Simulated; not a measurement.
# Sr2S2Cu2F2, PBE +U: a self-consistent calculation at fixed positions

Program: an electronic-structure code (development build), plane waves with its own PAW datasets. The cell matches entry 1528746 of the Crystallography Open Database, at 1.008 times its volume per atom.

## Input

Lengths are in Å, energies in eV and positions fractional. Keys for the starting density, mixing and convergence are left out.

```yaml
crystal:
  lattice:
    - [3.96621686, 0.0, 0.0]
    - [0.0, 3.96621686, 0.0]
    - [0.0, 0.0, 8.68136294]
  atoms:
    - { symbol: Sr, position: [0.25, 0.25, 0.1677] }
    - { symbol: Sr, position: [0.75, 0.75, 0.8323] }
    - { symbol: S, position: [0.25, 0.25, 0.6648] }
    - { symbol: S, position: [0.75, 0.75, 0.3352] }
    - { symbol: Cu, position: [0.25, 0.75, 0.0] }
    - { symbol: Cu, position: [0.75, 0.25, 0.0] }
    - { symbol: F, position: [0.25, 0.75, 0.5] }
    - { symbol: F, position: [0.75, 0.25, 0.5] }
kpoints:
  mp_grid: { grid: [5, 5, 2], shift: [0.5, 0.5, 0.5] }
magnetization:
  spin_polarized: true
scf:
  occupations: { method: fermi_dirac }
hamiltonian:
  pseudopotentials: { kind: paw }
  xc: pbe
  hubbard:
    projectors: all-electron-ortho-atomic
    sites: [{ species: Cu, l: d, u_eff: 2.08 }]
basis:
  ecutwfc: 420
```

## Result

- Free energy: -23750.6112 eV per cell, -2968.8264 eV per atom (its zero depends on the PAW datasets)
- Energy extrapolated to zero smearing: -23750.5180 eV per cell
- Valence electrons: 84
- k-points at the start of the run: 6
- Spin: collinear
- Total spin moment of the cell: about -3.2 μB

Electrons near each atom are the smooth valence density's integral over a sphere (radii in Å: Sr 1.40, S 1.32, Cu 1.40, F 0.96). The spheres may overlap, only waves up to 11 Å⁻¹ are summed, and the values aren't ionic charges. The spin moments are the program's own, from other spheres that don't overlap.

| Atom | Electrons | Spin moment, μB |
|---|---|---|
| Sr 1 | 8.42 | -0.03 |
| Sr 2 | 8.42 | -0.03 |
| S 3 | 4.92 | -0.75 |
| S 4 | 4.92 | -0.75 |
| Cu 5 | 18.80 | -0.06 |
| Cu 6 | 18.80 | -0.06 |
| F 7 | 6.54 | -0.40 |
| F 8 | 6.54 | -0.40 |

Long-wave Fourier components of the smooth valence density, as its integral over the cell times exp(-iG·r), in electrons:

| h k l | d, Å | Re | Im |
|---|---|---|---|
| 0 0 1 | 8.681 | 26.2 | 0.00 |
| 0 0 2 | 4.341 | 35.1 | 0.00 |
| 0 1 1 | 3.608 | -3.96 | 0.00 |
| 0 1 -1 | 3.608 | 3.96 | 0.00 |
| 1 0 1 | 3.608 | -3.96 | 0.00 |
| 1 0 -1 | 3.608 | 3.96 | 0.00 |
| 0 1 2 | 2.928 | -11.9 | 0.00 |
| 0 1 -2 | 2.928 | 11.9 | 0.00 |
| 1 0 2 | 2.928 | -11.9 | 0.00 |
| 1 0 -2 | 2.928 | 11.9 | 0.00 |
| 0 0 3 | 2.894 | 13.9 | 0.00 |
| 1 1 0 | 2.804 | 25.8 | 0.00 |
| 1 -1 0 | 2.804 | -25.8 | 0.00 |
| 1 1 1 | 2.669 | 15.4 | 0.00 |

This state isn't known to be the ground state.
